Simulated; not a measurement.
# Cu4S8Sm4, a composed functional: a self-consistent calculation at fixed positions

Program: an electronic-structure code (development build), plane waves with its own PAW datasets. The cell is strained, with displaced atoms. It was generated, and needn't be a real material.

## Input

Lengths are in Å, energies in eV and positions fractional. Keys for the starting density, mixing and convergence are left out.

```yaml
crystal:
  lattice:
    - [6.520019, -0.088383, 0.044542]
    - [-0.097069, 6.995986, -0.084067]
    - [-0.952057, -0.0658, 6.428333]
  atoms:
    - { symbol: Cu, position: [0.400596, 0.178022, 0.404065] }
    - { symbol: Cu, position: [0.567913, 0.646456, 0.02101] }
    - { symbol: Cu, position: [0.592069, 0.853224, 0.585545] }
    - { symbol: Cu, position: [0.41104, 0.339641, 0.918937] }
    - { symbol: S, position: [0.380423, 0.604884, 0.729935] }
    - { symbol: S, position: [0.614444, 0.098148, 0.778445] }
    - { symbol: S, position: [0.601019, 0.38599, 0.304239] }
    - { symbol: S, position: [0.40386, 0.880812, 0.248681] }
    - { symbol: S, position: [0.034853, 0.191762, 0.482728] }
    - { symbol: S, position: [0.932391, 0.706868, 0.997118] }
    - { symbol: S, position: [0.922014, 0.747208, 0.500804] }
    - { symbol: S, position: [0.089599, 0.279137, 0.987786] }
    - { symbol: Sm, position: [0.801439, 0.062874, 0.20257] }
    - { symbol: Sm, position: [0.193478, 0.555803, 0.279037] }
    - { symbol: Sm, position: [0.192043, 0.951464, 0.776331] }
    - { symbol: Sm, position: [0.814446, 0.438915, 0.702653] }
kpoints:
  mp_grid: { grid: [3, 3, 3], shift: [0.0, 0.5, 0.0] }
magnetization:
  spin_polarized: false
scf:
  occupations: { method: fermi_dirac }
  lower_state_search: "off"
hamiltonian:
  pseudopotentials: { kind: paw }
  xc:
    exchange: { pbe: { weight: 1.0, kappa: 0.519, mu: 0.1876 } }
    correlation: pbesol
basis:
  ecutwfc: 420
```

## Result

- Free energy: -66470.1551 eV per cell, -4154.3847 eV per atom (its zero depends on the PAW datasets)
- Energy extrapolated to zero smearing: -66468.6172 eV per cell
- Valence electrons: 188
- k-points at the start of the run: 14
- Spin: not polarised

Electrons near each atom are the smooth valence density's integral over a sphere (radii in Å: Cu 1.40, S 1.32, Sm 1.40). The spheres may overlap, only waves up to 11 Å⁻¹ are summed, and the values aren't ionic charges.

| Atom | Electrons |
|---|---|
| Cu 1 | 18.78 |
| Cu 2 | 18.77 |
| Cu 3 | 18.84 |
| Cu 4 | 18.82 |
| S 5 | 5.57 |
| S 6 | 5.55 |
| S 7 | 5.53 |
| S 8 | 5.46 |
| S 9 | 5.58 |
| S 10 | 5.47 |
| S 11 | 5.45 |
| S 12 | 5.52 |
| Sm 13 | 13.86 |
| Sm 14 | 13.82 |
| Sm 15 | 13.77 |
| Sm 16 | 13.83 |

Long-wave Fourier components of the smooth valence density, as the integral over the cell of the density times exp(-iG·r), in electrons:

| h k l | d, Å | Re | Im |
|---|---|---|---|
| 0 1 0 | 6.992 | -2.20 | -3.79 |
| 1 0 0 | 6.454 | -38.6 | -2.11 |
| 0 0 1 | 6.433 | 1.62 | 5.50 |
| 1 0 -1 | 4.914 | 0.51 | 0.90 |
| 1 -1 0 | 4.817 | 14.9 | 2.15 |
| 0 1 -1 | 4.792 | -17.1 | 2.57 |
| 0 1 1 | 4.679 | -30.0 | 0.28 |
| 1 1 0 | 4.672 | -12.4 | 2.75 |
| 1 0 1 | 4.267 | -8.52 | -4.93 |
| 1 -1 -1 | 4.030 | 9.05 | -0.01 |
| 1 1 -1 | 4.011 | -1.02 | 0.86 |
| 1 -1 1 | 3.702 | 41.2 | 7.25 |
| 1 1 1 | 3.585 | 50.4 | -0.73 |
| 0 2 0 | 3.496 | -4.01 | -1.77 |

This state isn't known to be the ground state. Spin polarisation was switched off, and a magnetic state may lie much lower.
